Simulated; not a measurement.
# Au3RbSe2, a composed functional: a self-consistent calculation at fixed positions

Program: an electronic-structure code (development build), plane waves with its own PAW datasets. The cell is strained, with displaced atoms. It was generated, and needn't be a real material.

## Input

Lengths are in Å, energies in eV and positions fractional. Keys for the starting density, mixing and convergence are left out.

```yaml
crystal:
  lattice:
    - [6.384535, -0.075561, 0.078612]
    - [-3.257705, 5.455382, -0.023064]
    - [0.06719, 0.016029, 5.320109]
  atoms:
    - { symbol: Au, position: [0.437757, 0.980278, 0.007548] }
    - { symbol: Au, position: [0.060487, 0.510227, 0.997766] }
    - { symbol: Au, position: [0.499389, 0.541625, 0.939561] }
    - { symbol: Rb, position: [0.027307, 0.990095, 0.486213] }
    - { symbol: Se, position: [0.639993, 0.297955, 0.319577] }
    - { symbol: Se, position: [0.340496, 0.737726, 0.684293] }
kpoints:
  mp_grid: { grid: [4, 4, 4], shift: [0.5, 0.5, 0.0] }
magnetization:
  spin_polarized: false
scf:
  occupations: { method: fermi_dirac }
  lower_state_search: "off"
hamiltonian:
  pseudopotentials: { kind: paw }
  xc: { exchange: { rpw86: 0.32, rpbe: 0.68 }, correlation: vwn5 }
basis:
  ecutwfc: 420
```

## Result

- Free energy: -54207.7661 eV per cell, -9034.6277 eV per atom (its zero depends on the PAW datasets)
- Energy extrapolated to zero smearing: -54207.7661 eV per cell
- Valence electrons: 98
- k-points at the start of the run: 32
- Spin: not polarised

Electrons near each atom are the smooth valence density's integral over a sphere (radii in Å: Au 1.40, Rb 1.40, Se 1.40). The spheres may overlap, only waves up to 11 Å⁻¹ are summed, and the values aren't ionic charges.

| Atom | Electrons |
|---|---|
| Au 1 | 18.20 |
| Au 2 | 17.96 |
| Au 3 | 17.82 |
| Rb 4 | 7.45 |
| Se 5 | 15.01 |
| Se 6 | 15.67 |

Long-wave Fourier components of the smooth valence density, as the integral over the cell of the density times exp(-iG·r), in electrons:

| h k l | d, Å | Re | Im |
|---|---|---|---|
| 1 -1 0 | 5.557 | -27.9 | 0.07 |
| 1 0 0 | 5.442 | -26.1 | -14.4 |
| 0 1 0 | 5.416 | -14.4 | 8.16 |
| 0 0 1 | 5.319 | 29.0 | 4.94 |
| 1 -1 1 | 3.878 | -30.8 | 8.88 |
| 1 0 1 | 3.851 | 5.90 | -13.4 |
| 1 -1 -1 | 3.807 | 5.45 | 4.63 |
| 0 1 1 | 3.807 | -39.1 | 1.88 |
| 0 1 -1 | 3.783 | 7.34 | 9.51 |
| 1 0 -1 | 3.758 | -29.8 | -5.72 |
| 2 -1 0 | 3.191 | 14.2 | 15.6 |
| 1 -2 0 | 3.176 | 11.6 | -6.97 |
| 1 1 0 | 3.111 | 14.7 | -5.33 |
| 2 -2 0 | 2.779 | 29.7 | 2.49 |

This state isn't known to be the ground state.
